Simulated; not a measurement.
# Hf3Ag3Ge3, r2SCAN: a self-consistent calculation at fixed positions

Program: an electronic-structure code (development build), plane waves with its own PAW datasets. The cell is a known structure type with other elements put in, at an estimated volume. It was generated, and needn't be a real material.

## Input

Lengths are in Å, energies in eV and positions fractional. Keys for the starting density, mixing and convergence are left out.

```yaml
crystal:
  lattice:
    - [6.786858, 0.0, 0.0]
    - [-3.393429, 5.877593, 0.0]
    - [0.0, 0.0, 4.010416]
  atoms:
    - { symbol: Hf, position: [0.41674, 0.0, 0.0] }
    - { symbol: Hf, position: [0.58326, 0.58326, 0.0] }
    - { symbol: Hf, position: [0.0, 0.41674, 0.0] }
    - { symbol: Ag, position: [0.75131, 0.0, 0.5] }
    - { symbol: Ag, position: [0.24869, 0.24869, 0.5] }
    - { symbol: Ag, position: [0.0, 0.75131, 0.5] }
    - { symbol: Ge, position: [0.6667, 0.3333, 0.5] }
    - { symbol: Ge, position: [0.3333, 0.6667, 0.5] }
    - { symbol: Ge, position: [0.0, 0.0, 0.0] }
kpoints:
  mp_grid: { grid: [3, 3, 5], shift: [0.0, 0.0, 0.5] }
magnetization:
  spin_polarized: false
scf:
  occupations: { method: fermi_dirac }
  lower_state_search: "off"
hamiltonian:
  pseudopotentials: { kind: paw }
  xc: r2scan
basis:
  ecutwfc: 500
```

## Result

- Free energy: -82922.2486 eV per cell, -9213.5832 eV per atom (its zero depends on the PAW datasets)
- Energy extrapolated to zero smearing: -82922.1699 eV per cell
- Valence electrons: 177
- k-points at the start of the run: 12
- Spin: not polarised

Electrons near each atom are the smooth valence density's integral over a sphere (radii in Å: Hf 1.40, Ag 1.40, Ge 1.40). The spheres may overlap, only waves up to 11 Å⁻¹ are summed, and the values aren't ionic charges.

| Atom | Electrons |
|---|---|
| Hf 1 | 23.83 |
| Hf 2 | 23.83 |
| Hf 3 | 23.83 |
| Ag 4 | 18.39 |
| Ag 5 | 18.39 |
| Ag 6 | 18.39 |
| Ge 7 | 13.31 |
| Ge 8 | 13.31 |
| Ge 9 | 13.33 |

Long-wave Fourier components of the smooth valence density, as its integral over the cell times exp(-iG·r), in electrons:

| h k l | d, Å | Re | Im |
|---|---|---|---|
| 0 1 0 | 5.878 | 0.33 | 0.00 |
| 1 0 0 | 5.878 | 0.33 | 0.00 |
| 1 -1 0 | 5.878 | 0.32 | 0.00 |
| 0 0 1 | 4.010 | 5.03 | 0.00 |
| 1 1 0 | 3.393 | -5.33 | -7.69 |
| 2 -1 0 | 3.393 | -5.33 | 7.69 |
| 1 -2 0 | 3.393 | -5.33 | -7.69 |
| 1 0 1 | 3.313 | -6.71 | 0.00 |
| 1 0 -1 | 3.313 | -6.71 | 0.00 |
| 0 1 1 | 3.313 | -6.71 | 0.00 |
| 0 1 -1 | 3.313 | -6.71 | 0.00 |
| 1 -1 1 | 3.313 | -6.70 | 0.00 |
| 1 -1 -1 | 3.313 | -6.70 | 0.00 |
| 0 2 0 | 2.939 | 21.7 | 0.00 |

This state isn't known to be the ground state.
